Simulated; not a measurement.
# In4As4Ca2, PBE: a self-consistent calculation at fixed positions

Program: an electronic-structure code (development build), plane waves with its own PAW datasets. The cell is strained, with displaced atoms. It was generated, and needn't be a real material.

## Input

Lengths are in Å, energies in eV and positions fractional. Keys for the starting density, mixing and convergence are left out.

```yaml
crystal:
  lattice:
    - [4.105633, -0.039149, 0.045074]
    - [-2.086721, 3.667704, -0.098457]
    - [0.192607, -0.374608, 17.267401]
  atoms:
    - { symbol: In, position: [0.312031, 0.646115, 0.179321] }
    - { symbol: In, position: [0.658372, 0.373333, 0.675933] }
    - { symbol: In, position: [0.347342, 0.697057, 0.327838] }
    - { symbol: In, position: [0.69262, 0.367922, 0.828215] }
    - { symbol: As, position: [0.360273, 0.680007, 0.599813] }
    - { symbol: As, position: [0.691301, 0.378516, 0.10059] }
    - { symbol: As, position: [0.360284, 0.675491, 0.897241] }
    - { symbol: As, position: [0.676044, 0.345352, 0.393224] }
    - { symbol: Ca, position: [0.01013, 0.967073, 0.007169] }
    - { symbol: Ca, position: [0.991595, 0.960499, 0.505732] }
kpoints:
  mp_grid: { grid: [5, 5, 1], shift: [0.5, 0.5, 0.0] }
magnetization:
  spin_polarized: false
scf:
  occupations: { method: gaussian, width: 0.0136 }
  lower_state_search: "off"
hamiltonian:
  pseudopotentials: { kind: paw }
  xc: pbe
basis:
  ecutwfc: 420
```

## Result

- Free energy: -45454.6457 eV per cell, -4545.4646 eV per atom (its zero depends on the PAW datasets)
- Energy extrapolated to zero smearing: -45454.6457 eV per cell
- Valence electrons: 132
- k-points at the start of the run: 13
- Spin: not polarised

Electrons near each atom are the smooth valence density's integral over a sphere (radii in Å: In 1.40, As 1.40, Ca 1.40). The spheres may overlap, only waves up to 11 Å⁻¹ are summed, and the values aren't ionic charges.

| Atom | Electrons |
|---|---|
| In 1 | 11.55 |
| In 2 | 11.51 |
| In 3 | 11.60 |
| In 4 | 11.55 |
| As 5 | 14.21 |
| As 6 | 14.22 |
| As 7 | 14.19 |
| As 8 | 14.20 |
| Ca 9 | 8.49 |
| Ca 10 | 8.48 |

Long-wave Fourier components of the smooth valence density, as its integral over the cell times exp(-iG·r), in electrons:

| h k l | d, Å | Re | Im |
|---|---|---|---|
| 0 0 1 | 17.253 | -0.03 | -0.58 |
| 0 0 2 | 8.626 | 5.89 | -0.03 |
| 0 0 3 | 5.751 | 0.84 | 0.99 |
| 0 0 4 | 4.313 | -38.9 | -3.91 |
| 0 1 0 | 3.645 | -32.3 | 8.66 |
| 1 -1 0 | 3.605 | -22.1 | -4.37 |
| 0 1 -1 | 3.597 | -4.92 | -0.10 |
| 1 -1 1 | 3.557 | 3.25 | 2.53 |
| 1 0 0 | 3.549 | -26.7 | 3.48 |
| 0 1 1 | 3.536 | -0.42 | -1.06 |
| 1 -1 -1 | 3.501 | -2.25 | -4.72 |
| 1 0 -1 | 3.478 | 6.56 | 2.96 |
| 1 0 1 | 3.475 | -1.95 | -2.16 |
| 0 0 5 | 3.451 | 0.21 | 0.61 |

This state isn't known to be the ground state.
